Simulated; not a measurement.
# Mn2, LDA with spin-orbit coupling: a self-consistent calculation at fixed positions

Program: an electronic-structure code (development build), plane waves with its own PAW datasets. The cell is a known structure type with other elements put in, at an estimated volume. It was generated, and needn't be a real material.

## Input

Lengths are in Å, energies in eV and positions fractional. Keys for the starting density, mixing and convergence are left out.

```yaml
crystal:
  lattice:
    - [2.97328312, 0.0, 0.0]
    - [0.0, 2.97328312, 0.0]
    - [0.0, 0.0, 2.97328312]
  atoms:
    - { symbol: Mn, position: [0.0, 0.0, 0.0], spin: 2.76, spin_axis: [-0.18934, 0.16215, 0.96843] }
    - { symbol: Mn, position: [0.5, 0.5, 0.5], spin: 2.76, spin_axis: [0.24814, -0.9163, -0.31436] }
kpoints:
  mp_grid: { grid: [6, 6, 6], shift: [0.5, 0.5, 0.5] }
magnetization:
  noncollinear: true
  spin_orbit: true
scf:
  occupations: { method: fermi_dirac, width: 0.0303 }
hamiltonian:
  pseudopotentials: { kind: paw_fr }
  xc: lda
basis:
  ecutwfc: 420
```

## Result

The moments were held by a constraint that the input above leaves out: spin_locking {"lock_directions": true}.

- Free energy: -7681.8038 eV per cell, -3840.9019 eV per atom (its zero depends on the PAW datasets)
- Energy extrapolated to zero smearing: -7681.7961 eV per cell
- Valence electrons: 30
- k-points at the start of the run: 108
- Spin: spinor wavefunctions
- Total spin moment of the cell: about (0.1, -1.8, 1.5) μB

Electrons near each atom are the smooth valence density's integral over a sphere (radii in Å: Mn 1.40). The spheres may overlap, only waves up to 11 Å⁻¹ are summed, and the values aren't ionic charges. The spin moments are the program's own, under a smooth weight round each atom that overlaps its neighbours', so an atom can show some of a neighbour's spin and they needn't add up to the total.

| Atom | Electrons | Spin moment (x, y, z), μB |
|---|---|---|
| Mn 1 | 14.63 | -0.40, 0.31, 2.10 |
| Mn 2 | 14.63 | 0.53, -2.00, -0.64 |

Long-wave Fourier components of the smooth valence density, as its integral over the cell times exp(-iG·r), in electrons:

| h k l | d, Å | Re | Im |
|---|---|---|---|
| 0 1 1 | 2.102 | 15.6 | 0.00 |
| 0 1 -1 | 2.102 | 15.6 | 0.00 |
| 1 0 1 | 2.102 | 15.6 | 0.00 |
| 1 0 -1 | 2.102 | 15.6 | 0.00 |
| 1 1 0 | 2.102 | 15.6 | 0.00 |
| 1 -1 0 | 2.102 | 15.6 | 0.00 |
| 0 0 2 | 1.487 | 10.2 | 0.00 |
| 0 2 0 | 1.487 | 10.2 | 0.00 |
| 2 0 0 | 1.487 | 10.2 | 0.00 |
| 1 2 1 | 1.214 | 6.97 | 0.00 |
| 1 2 -1 | 1.214 | 6.97 | 0.00 |
| 1 -2 1 | 1.214 | 6.97 | 0.00 |
| 1 -2 -1 | 1.214 | 6.97 | 0.00 |
| 2 1 1 | 1.214 | 6.97 | 0.00 |
